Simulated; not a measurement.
# TmCl2, r2SCAN +U: a self-consistent calculation at fixed positions

Program: an electronic-structure code (development build), plane waves with its own PAW datasets. The cell is a known structure type with other elements put in, at an estimated volume. It was generated, and needn't be a real material.

## Input

Lengths are in Å, energies in eV and positions fractional. Keys for the starting density, mixing and convergence are left out.

```yaml
crystal:
  lattice:
    - [0.0, 3.32787621, 3.32787621]
    - [3.32787621, 0.0, 3.32787621]
    - [3.32787621, 3.32787621, 0.0]
  atoms:
    - { symbol: Tm, position: [0.0, 0.0, 0.0], spin: 1.0 }
    - { symbol: Cl, position: [0.25, 0.25, 0.25] }
    - { symbol: Cl, position: [0.75, 0.75, 0.75] }
kpoints:
  mp_grid: { grid: [5, 5, 5], shift: [0.0, 0.0, 0.0] }
magnetization:
  spin_polarized: true
scf:
  occupations: { method: gaussian, width: 0.088 }
hamiltonian:
  pseudopotentials: { kind: paw }
  xc: r2scan
  hubbard:
    projectors: all-electron-ortho-atomic
    sites: [{ species: Tm, l: f, u_eff: 4.41 }]
basis:
  ecutwfc: 500
```

## Result

- Free energy: -15097.3196 eV per cell, -5032.4399 eV per atom (its zero depends on the PAW datasets)
- Energy extrapolated to zero smearing: -15097.3196 eV per cell
- Valence electrons: 37
- k-points at the start of the run: 10
- Spin: collinear
- Total spin moment of the cell: about 1.0 μB

Electrons near each atom are the smooth valence density's integral over a sphere (radii in Å: Tm 1.40, Cl 1.28). The spheres may overlap, only waves up to 11 Å⁻¹ are summed, and the values aren't ionic charges. The spin moments are the program's own, from other spheres that don't overlap.

| Atom | Electrons | Spin moment, μB |
|---|---|---|
| Tm 1 | 20.84 | 1.01 |
| Cl 2 | 6.30 | 0.00 |
| Cl 3 | 6.30 | 0.00 |

Eigenvalues of the Hubbard occupation matrices (spin up; spin down):

- Tm 1 4f: 1.00 1.00 1.00 1.00 1.00 1.00 1.00; 0.00 0.99 0.99 0.99 1.00 1.00 1.00

Long-wave Fourier components of the smooth valence density, as the integral over the cell of the density times exp(-iG·r), in electrons:

| h k l | d, Å | Re | Im |
|---|---|---|---|
| 0 0 1 | 3.843 | 17.9 | 0.00 |
| 0 1 0 | 3.843 | 17.9 | 0.00 |
| 1 0 0 | 3.843 | 17.9 | 0.00 |
| 1 1 1 | 3.843 | 17.9 | 0.00 |
| 0 1 1 | 3.328 | 8.66 | 0.00 |
| 1 0 1 | 3.328 | 8.66 | 0.00 |
| 1 1 0 | 3.328 | 8.66 | 0.00 |
| 0 1 -1 | 2.353 | 18.1 | 0.00 |
| 1 0 -1 | 2.353 | 18.1 | 0.00 |
| 1 1 2 | 2.353 | 18.1 | 0.00 |
| 1 -1 0 | 2.353 | 18.1 | 0.00 |
| 1 2 1 | 2.353 | 18.1 | 0.00 |
| 2 1 1 | 2.353 | 18.1 | 0.00 |
| 0 1 2 | 2.007 | 11.8 | 0.00 |

This state isn't known to be the ground state. An open f shell has many self-consistent states, and a run often ends in a higher one.
